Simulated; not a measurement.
# LuRu3Si2, PBE0: a self-consistent calculation at fixed positions

Program: an electronic-structure code (development build), plane waves with its own PAW datasets. The cell is a known structure type with other elements put in, then strained and with its atoms displaced. It was generated, and needn't be a real material.

## Input

Lengths are in Å, energies in eV and positions fractional. Keys for the starting density, mixing and convergence are left out.

```yaml
crystal:
  lattice:
    - [5.863787, 0.019628, 0.005418]
    - [-2.914895, 5.115045, -0.089799]
    - [0.002928, -0.054359, 3.248214]
  atoms:
    - { symbol: Lu, position: [0.008691, 0.01755, 0.003214] }
    - { symbol: Ru, position: [0.516981, 0.003246, 0.519328], spin: 2.0 }
    - { symbol: Ru, position: [0.507005, 0.494676, 0.517673], spin: 2.0 }
    - { symbol: Ru, position: [0.004663, 0.493132, 0.535873], spin: 2.0 }
    - { symbol: Si, position: [0.335817, 0.666018, 0.989847] }
    - { symbol: Si, position: [0.6796, 0.336307, 0.005243] }
kpoints:
  mp_grid: { grid: [2, 2, 3], shift: [0, 0, 0] }
magnetization:
  spin_polarized: true
scf:
  occupations: { method: gaussian, width: 0.0123 }
hamiltonian:
  pseudopotentials: { kind: paw }
  xc: pbe0
basis:
  ecutwfc: 420
```

## Result

The hybrid ran on the mesh above. Its free energy and density were then corrected to a 4×4×6 mesh, by adding the change that a PBE run showed between the two meshes.

- Free energy: -33646.8203 eV per cell, -5607.8034 eV per atom (its zero depends on the PAW datasets)
- Valence electrons: 81
- k-points at the start of the run: 8
- Spin: collinear, with every site's spin moment under 0.01 μB

Electrons near each atom are the smooth valence density's integral over a sphere (radii in Å: Lu 1.40, Ru 1.40, Si 1.40). The spheres may overlap, only waves up to 11 Å⁻¹ are summed, and the values aren't ionic charges.

| Atom | Electrons |
|---|---|
| Lu 1 | 22.66 |
| Ru 2 | 15.46 |
| Ru 3 | 15.47 |
| Ru 4 | 15.55 |
| Si 5 | 4.26 |
| Si 6 | 4.37 |

Long-wave Fourier components of the smooth valence density, as its integral over the cell times exp(-iG·r), in electrons:

| h k l | d, Å | Re | Im |
|---|---|---|---|
| 0 1 0 | 5.123 | 5.30 | -3.65 |
| 1 0 0 | 5.104 | 5.66 | 0.58 |
| 1 -1 0 | 5.074 | 5.41 | 2.38 |
| 0 0 1 | 3.247 | -10.3 | 4.51 |
| 1 1 0 | 2.960 | 9.08 | -1.92 |
| 1 -2 0 | 2.942 | 9.03 | 3.35 |
| 2 -1 0 | 2.932 | 9.15 | 0.18 |
| 0 1 -1 | 2.785 | 24.1 | 1.37 |
| 1 0 -1 | 2.758 | 24.5 | -1.51 |
| 1 -1 1 | 2.758 | 23.8 | -2.24 |
| 1 0 1 | 2.721 | 24.1 | -2.31 |
| 1 -1 -1 | 2.712 | 24.0 | 2.65 |
| 0 1 1 | 2.701 | 23.7 | -3.16 |
| 0 2 0 | 2.561 | 38.9 | -2.46 |

This state isn't known to be the ground state.
